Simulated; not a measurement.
# O6CuCr2, PBE +U: a self-consistent calculation at fixed positions

Program: an electronic-structure code (development build), plane waves with its own PAW datasets. The cell is a known structure type with other elements put in, at an estimated volume. It was generated, and needn't be a real material.

## Input

Lengths are in Å, energies in eV and positions fractional. Keys for the starting density, mixing and convergence are left out.

```yaml
crystal:
  lattice:
    - [0.0, 3.44176784, 0.0]
    - [4.51060885, -1.72088342, 0.0]
    - [2.35703494, 0.0, -5.96839229]
  atoms:
    - { symbol: O, position: [0.995, 0.94, 0.716] }
    - { symbol: O, position: [0.055, 0.06, 0.284] }
    - { symbol: O, position: [0.703, 0.384, 0.432] }
    - { symbol: O, position: [0.319, 0.616, 0.568] }
    - { symbol: O, position: [0.703, 0.304, 0.891] }
    - { symbol: O, position: [0.399, 0.696, 0.109] }
    - { symbol: Cu, position: [0.0, 0.0, 0.0] }
    - { symbol: Cr, position: [0.826, 0.618, 0.653] }
    - { symbol: Cr, position: [0.208, 0.382, 0.347] }
kpoints:
  mp_grid: { grid: [6, 4, 3], shift: [0.5, 0.5, 0.0] }
magnetization:
  spin_polarized: true
scf:
  occupations: { method: fermi_dirac }
hamiltonian:
  pseudopotentials: { kind: paw }
  xc: pbe
  hubbard:
    projectors: all-electron-ortho-atomic
    sites:
      - { species: Cu, l: d, u_eff: 5.44 }
      - { species: O, l: p, u_eff: 0.0 }
    v: [{ species: [Cu, O], l: [d, p], v: 1.41, r_cut: 2.328 }]
basis:
  ecutwfc: 420
```

## Result

- Free energy: -16782.3927 eV per cell, -1864.7103 eV per atom (its zero depends on the PAW datasets)
- Energy extrapolated to zero smearing: -16782.3460 eV per cell
- Valence electrons: 83
- k-points at the start of the run: 36
- Spin: collinear
- Total spin moment of the cell: about 1.0 μB

Electrons near each atom are the smooth valence density's integral over a sphere (radii in Å: O 0.95, Cu 1.40, Cr 1.40). The spheres may overlap, only waves up to 11 Å⁻¹ are summed, and the values aren't ionic charges. The spin moments are the program's own, from other spheres that don't overlap.

| Atom | Electrons | Spin moment, μB |
|---|---|---|
| O 1 | 5.72 | -0.04 |
| O 2 | 5.72 | -0.04 |
| O 3 | 5.79 | -0.02 |
| O 4 | 5.79 | -0.02 |
| O 5 | 5.66 | -0.05 |
| O 6 | 5.66 | -0.05 |
| Cu 7 | 18.94 | -0.21 |
| Cr 8 | 15.94 | 0.53 |
| Cr 9 | 15.94 | 0.53 |

Long-wave Fourier components of the smooth valence density, as its integral over the cell times exp(-iG·r), in electrons:

| h k l | d, Å | Re | Im |
|---|---|---|---|
| 0 0 1 | 5.968 | -0.38 | 0.00 |
| 0 1 1 | 4.243 | 15.3 | 0.00 |
| 0 1 0 | 4.195 | -1.39 | 0.00 |
| 1 0 0 | 3.184 | 22.3 | -0.26 |
| 1 -1 0 | 3.184 | 22.3 | -0.26 |
| 0 1 2 | 3.009 | 32.4 | 0.00 |
| 1 0 1 | 2.988 | -8.37 | 4.69 |
| 1 -1 -1 | 2.988 | -8.37 | 4.69 |
| 0 0 2 | 2.984 | 7.62 | 0.00 |
| 0 1 -1 | 2.959 | 34.5 | 0.00 |
| 1 -1 1 | 2.660 | 23.0 | -1.14 |
| 1 0 -1 | 2.660 | 23.0 | -1.14 |
| 1 0 2 | 2.347 | 5.22 | 2.25 |
| 1 -1 -2 | 2.347 | 5.22 | 2.25 |

This state isn't known to be the ground state.
